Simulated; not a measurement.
# O7Mg2P2, PBE: a self-consistent calculation at fixed positions

Program: an electronic-structure code (development build), plane waves with its own PAW datasets. The cell is strained, with displaced atoms. It was generated, and needn't be a real material.

## Input

Lengths are in Å, energies in eV and positions fractional. Keys for the starting density, mixing and convergence are left out.

```yaml
crystal:
  lattice:
    - [3.252482, 4.137227, 0.011829]
    - [3.230039, -4.119636, 0.009639]
    - [1.081445, 0.001817, -4.355299]
  atoms:
    - { symbol: O, position: [0.991639, 0.991496, 0.005144] }
    - { symbol: O, position: [0.382615, 0.073856, 0.294217] }
    - { symbol: O, position: [0.925762, 0.611938, 0.699217] }
    - { symbol: O, position: [0.616781, 0.91637, 0.711247] }
    - { symbol: O, position: [0.07931, 0.383085, 0.299896] }
    - { symbol: Mg, position: [0.300465, 0.692053, 0.496903] }
    - { symbol: Mg, position: [0.688384, 0.305041, 0.496547] }
    - { symbol: P, position: [0.219984, 0.224621, 0.120846] }
    - { symbol: P, position: [0.787814, 0.788681, 0.885826] }
    - { symbol: O, position: [0.40148, 0.402315, 0.772627] }
    - { symbol: O, position: [0.588848, 0.594286, 0.231358] }
kpoints:
  mp_grid: { grid: [4, 4, 4], shift: [0.0, 0.5, 0.0] }
magnetization:
  spin_polarized: false
scf:
  occupations: { method: fermi_dirac }
  lower_state_search: "off"
hamiltonian:
  pseudopotentials: { kind: paw }
  xc: pbe
basis:
  ecutwfc: 420
```

## Result

- Free energy: -9339.5527 eV per cell, -849.0502 eV per atom (its zero depends on the PAW datasets)
- Energy extrapolated to zero smearing: -9339.5527 eV per cell
- Valence electrons: 72
- k-points at the start of the run: 32
- Spin: not polarised

Electrons near each atom are the smooth valence density's integral over a sphere (radii in Å: O 0.95, Mg 1.40, P 1.39). The spheres may overlap, only waves up to 11 Å⁻¹ are summed, and the values aren't ionic charges.

| Atom | Electrons |
|---|---|
| O 1 | 6.02 |
| O 2 | 5.96 |
| O 3 | 5.91 |
| O 4 | 5.98 |
| O 5 | 5.99 |
| Mg 6 | 9.80 |
| Mg 7 | 9.66 |
| P 8 | 8.73 |
| P 9 | 9.02 |
| O 10 | 5.81 |
| O 11 | 5.80 |

Long-wave Fourier components of the smooth valence density, as its integral over the cell times exp(-iG·r), in electrons:

| h k l | d, Å | Re | Im |
|---|---|---|---|
| 1 0 0 | 5.020 | -6.75 | -0.37 |
| 0 1 0 | 4.994 | -6.97 | 0.30 |
| 0 0 1 | 4.359 | -11.7 | -0.54 |
| 1 -1 0 | 4.128 | 1.43 | 0.18 |
| 1 0 1 | 3.651 | 0.78 | 0.78 |
| 0 1 1 | 3.642 | 1.87 | 0.23 |
| 1 1 0 | 3.148 | 1.20 | 1.21 |
| 1 0 -1 | 3.020 | 14.9 | 0.29 |
| 0 1 -1 | 3.014 | 15.6 | 0.31 |
| 1 -1 -1 | 2.998 | 20.4 | 0.48 |
| 1 -1 1 | 2.997 | 20.2 | 0.44 |
| 1 1 1 | 2.900 | -19.1 | -0.55 |
| 2 -1 0 | 2.527 | 6.95 | 0.64 |
| 1 -2 0 | 2.517 | 7.80 | -0.01 |

This state isn't known to be the ground state.
